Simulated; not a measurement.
# Bi2Fe2O6, RPBE: a self-consistent calculation at fixed positions

Program: an electronic-structure code (development build), plane waves with its own PAW datasets. The cell matches entry 4336776 of the Crystallography Open Database, at 0.969 times its volume per atom.

## Input

Lengths are in Å, energies in eV and positions fractional. Keys for the starting density, mixing and convergence are left out.

```yaml
crystal:
  lattice:
    - [2.75668168, 1.59156814, 4.56339185]
    - [-2.75668168, 1.59156814, 4.56339185]
    - [0.0, -3.18314618, 4.56339185]
  atoms:
    - { symbol: Bi, position: [0.0, 0.0, 0.0] }
    - { symbol: Bi, position: [0.5, 0.5, 0.5] }
    - { symbol: Fe, position: [0.2205, 0.2205, 0.2205] }
    - { symbol: Fe, position: [0.7205, 0.7205, 0.7205] }
    - { symbol: O, position: [0.3974, 0.5244, 0.933] }
    - { symbol: O, position: [0.933, 0.3974, 0.5244] }
    - { symbol: O, position: [0.5244, 0.933, 0.3974] }
    - { symbol: O, position: [0.433, 0.0244, 0.8974] }
    - { symbol: O, position: [0.0244, 0.8974, 0.433] }
    - { symbol: O, position: [0.8974, 0.433, 0.0244] }
kpoints:
  mp_grid: { grid: [4, 4, 4], shift: [0.5, 0.5, 0.5] }
magnetization:
  spin_polarized: false
scf:
  occupations: { method: fermi_dirac, width: 0.0355 }
  lower_state_search: "off"
hamiltonian:
  pseudopotentials: { kind: paw }
  xc: rpbe
basis:
  ecutwfc: 420
```

## Result

- Free energy: -37205.0104 eV per cell, -3720.5010 eV per atom (its zero depends on the PAW datasets)
- Energy extrapolated to zero smearing: -37204.9911 eV per cell
- Valence electrons: 98
- k-points at the start of the run: 10
- Spin: not polarised

Electrons near each atom are the smooth valence density's integral over a sphere (radii in Å: Bi 1.40, Fe 1.40, O 0.95). The spheres may overlap, only waves up to 11 Å⁻¹ are summed, and the values aren't ionic charges.

| Atom | Electrons |
|---|---|
| Bi 1 | 12.71 |
| Bi 2 | 12.71 |
| Fe 3 | 16.29 |
| Fe 4 | 16.29 |
| O 5 | 5.67 |
| O 6 | 5.67 |
| O 7 | 5.67 |
| O 8 | 5.67 |
| O 9 | 5.67 |
| O 10 | 5.67 |

Long-wave Fourier components of the smooth valence density, as its integral over the cell times exp(-iG·r), in electrons:

| h k l | d, Å | Re | Im |
|---|---|---|---|
| 0 1 1 | 3.916 | -9.97 | -16.0 |
| 1 0 1 | 3.916 | -9.97 | -16.0 |
| 1 1 0 | 3.916 | -9.97 | -16.0 |
| 1 1 2 | 2.782 | 26.2 | 8.67 |
| 1 2 1 | 2.782 | 26.2 | 8.67 |
| 2 1 1 | 2.782 | 26.2 | 8.67 |
| 1 -1 0 | 2.757 | 26.5 | 0.00 |
| 0 1 -1 | 2.757 | 26.5 | 0.00 |
| 1 0 -1 | 2.757 | 26.5 | 0.00 |
| 0 1 2 | 2.360 | -8.68 | 6.64 |
| 0 2 1 | 2.360 | 8.68 | -6.64 |
| 1 0 2 | 2.360 | 8.68 | -6.64 |
| 1 2 0 | 2.360 | -8.68 | 6.64 |
| 2 0 1 | 2.360 | -8.68 | 6.64 |

This state isn't known to be the ground state.
